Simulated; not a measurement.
# Sb4Nd3Pt7, r2SCAN: a self-consistent calculation at fixed positions

Program: an electronic-structure code (development build), plane waves with its own PAW datasets. The cell is strained, with displaced atoms. It was generated, and needn't be a real material.

## Input

Lengths are in Å, energies in eV and positions fractional. Keys for the starting density, mixing and convergence are left out.

```yaml
crystal:
  lattice:
    - [-0.013641, 4.324577, 0.086621]
    - [8.287887, -2.188408, 0.035656]
    - [-1.890648, 2.005427, -7.844075]
  atoms:
    - { symbol: Sb, position: [0.389163, 0.123952, 0.402421] }
    - { symbol: Sb, position: [0.624308, 0.859096, 0.598127] }
    - { symbol: Nd, position: [0.16024, 0.660021, 0.311905] }
    - { symbol: Nd, position: [0.839989, 0.363063, 0.684448] }
    - { symbol: Nd, position: [0.479639, 0.005769, 0.003754] }
    - { symbol: Pt, position: [0.20121, 0.083074, 0.713628] }
    - { symbol: Pt, position: [0.85791, 0.918052, 0.25992] }
    - { symbol: Pt, position: [0.356496, 0.611193, 0.851295] }
    - { symbol: Pt, position: [0.613863, 0.414488, 0.161983] }
    - { symbol: Pt, position: [0.008554, 0.702762, 0.676899] }
    - { symbol: Pt, position: [0.015604, 0.288988, 0.31789] }
    - { symbol: Pt, position: [0.493821, 0.509752, 0.467641] }
    - { symbol: Sb, position: [0.160525, 0.317638, 0.979814] }
    - { symbol: Sb, position: [0.783018, 0.681551, 0.05088] }
kpoints:
  mp_grid: { grid: [5, 3, 3], shift: [0.0, 0.0, 0.5] }
magnetization:
  spin_polarized: false
scf:
  occupations: { method: fermi_dirac }
  lower_state_search: standard
hamiltonian:
  pseudopotentials: { kind: paw }
  xc: r2scan
basis:
  ecutwfc: 500
```

## Result

- Free energy: -135792.5780 eV per cell, -9699.4699 eV per atom (its zero depends on the PAW datasets)
- Energy extrapolated to zero smearing: -135792.0044 eV per cell
- Valence electrons: 228
- k-points at the start of the run: 23
- Spin: not polarised

Electrons near each atom are the smooth valence density's integral over a sphere (radii in Å: Sb 1.40, Nd 1.40, Pt 1.40). The spheres may overlap, only waves up to 11 Å⁻¹ are summed, and the values aren't ionic charges.

| Atom | Electrons |
|---|---|
| Sb 1 | 13.27 |
| Sb 2 | 13.25 |
| Nd 3 | 11.69 |
| Nd 4 | 11.59 |
| Nd 5 | 11.48 |
| Pt 6 | 17.14 |
| Pt 7 | 17.34 |
| Pt 8 | 17.15 |
| Pt 9 | 17.42 |
| Pt 10 | 17.15 |
| Pt 11 | 17.15 |
| Pt 12 | 17.21 |
| Sb 13 | 13.38 |
| Sb 14 | 13.66 |

Long-wave Fourier components of the smooth valence density, as its integral over the cell times exp(-iG·r), in electrons:

| h k l | d, Å | Re | Im |
|---|---|---|---|
| 0 1 0 | 8.035 | -19.0 | 4.48 |
| 0 0 1 | 7.864 | -9.87 | -7.69 |
| 0 1 -1 | 6.455 | 8.94 | -3.12 |
| 0 1 1 | 5.044 | -22.7 | 2.86 |
| 1 0 0 | 4.124 | 0.18 | -5.82 |
| 1 -1 1 | 4.073 | 2.50 | -8.51 |
| 1 -1 0 | 4.025 | 21.6 | -1.57 |
| 0 2 0 | 4.018 | 0.28 | -4.65 |
| 0 2 -1 | 3.990 | -26.3 | 5.69 |
| 0 0 2 | 3.932 | -17.0 | -3.12 |
| 0 1 -2 | 3.927 | -23.6 | 4.01 |
| 1 0 1 | 3.922 | 19.1 | 1.66 |
| 1 0 -1 | 3.432 | -20.2 | 0.58 |
| 1 -2 1 | 3.400 | -9.00 | 11.0 |

This state isn't known to be the ground state.
